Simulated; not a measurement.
# Au2Gd2O4, PBE: a self-consistent calculation at fixed positions

Program: an electronic-structure code (development build), plane waves with its own PAW datasets. The cell is a known structure type with other elements put in, then strained and with its atoms displaced. It was generated, and needn't be a real material.

## Input

Lengths are in Å, energies in eV and positions fractional. Keys for the starting density, mixing and convergence are left out.

```yaml
crystal:
  lattice:
    - [1.650043, 2.868056, 0.110103]
    - [-1.723289, 2.910344, -0.000403]
    - [0.421265, 0.241445, 13.101586]
  atoms:
    - { symbol: Au, position: [0.31995, 0.312099, 0.245185] }
    - { symbol: Au, position: [0.663419, 0.685703, 0.74879] }
    - { symbol: Gd, position: [0.965021, 0.009834, 0.996745] }
    - { symbol: Gd, position: [0.974821, 0.045445, 0.503765] }
    - { symbol: O, position: [0.319815, 0.312529, 0.091264] }
    - { symbol: O, position: [0.656978, 0.696597, 0.58233] }
    - { symbol: O, position: [0.342624, 0.333497, 0.414282] }
    - { symbol: O, position: [0.660686, 0.653172, 0.921577] }
kpoints:
  mp_grid: { grid: [6, 6, 2], shift: [0.0, 0.0, 0.5] }
magnetization:
  spin_polarized: false
scf:
  occupations: { method: fermi_dirac }
  lower_state_search: "off"
hamiltonian:
  pseudopotentials: { kind: paw }
  xc: pbe
basis:
  ecutwfc: 420
```

## Result

- Free energy: -47223.9445 eV per cell, -5902.9931 eV per atom (its zero depends on the PAW datasets)
- Energy extrapolated to zero smearing: -47223.3034 eV per cell
- Valence electrons: 98
- k-points at the start of the run: 36
- Spin: not polarised

Electrons near each atom are the smooth valence density's integral over a sphere (radii in Å: Au 1.40, Gd 1.40, O 0.95). The spheres may overlap, only waves up to 11 Å⁻¹ are summed, and the values aren't ionic charges.

| Atom | Electrons |
|---|---|
| Au 1 | 17.74 |
| Au 2 | 17.63 |
| Gd 3 | 16.26 |
| Gd 4 | 16.25 |
| O 5 | 5.71 |
| O 6 | 5.72 |
| O 7 | 5.66 |
| O 8 | 5.72 |

Long-wave Fourier components of the smooth valence density, as its integral over the cell times exp(-iG·r), in electrons:

| h k l | d, Å | Re | Im |
|---|---|---|---|
| 0 0 1 | 13.073 | 0.38 | 0.23 |
| 0 0 2 | 6.537 | 8.37 | -1.70 |
| 0 0 3 | 4.358 | -1.16 | 1.74 |
| 0 0 4 | 3.268 | 38.0 | 2.37 |
| 0 1 0 | 2.943 | 3.52 | -3.68 |
| 0 1 -1 | 2.895 | 28.4 | 0.86 |
| 1 1 0 | 2.887 | -3.25 | -0.93 |
| 1 0 0 | 2.875 | 0.38 | 3.04 |
| 1 0 1 | 2.853 | -26.8 | -0.50 |
| 0 1 1 | 2.849 | -28.3 | 1.68 |
| 1 1 1 | 2.842 | 24.2 | 3.92 |
| 1 1 -1 | 2.796 | -24.3 | 0.09 |
| 1 0 -1 | 2.765 | 26.7 | 0.76 |
| 0 1 -2 | 2.723 | 23.7 | -1.74 |

This state isn't known to be the ground state.
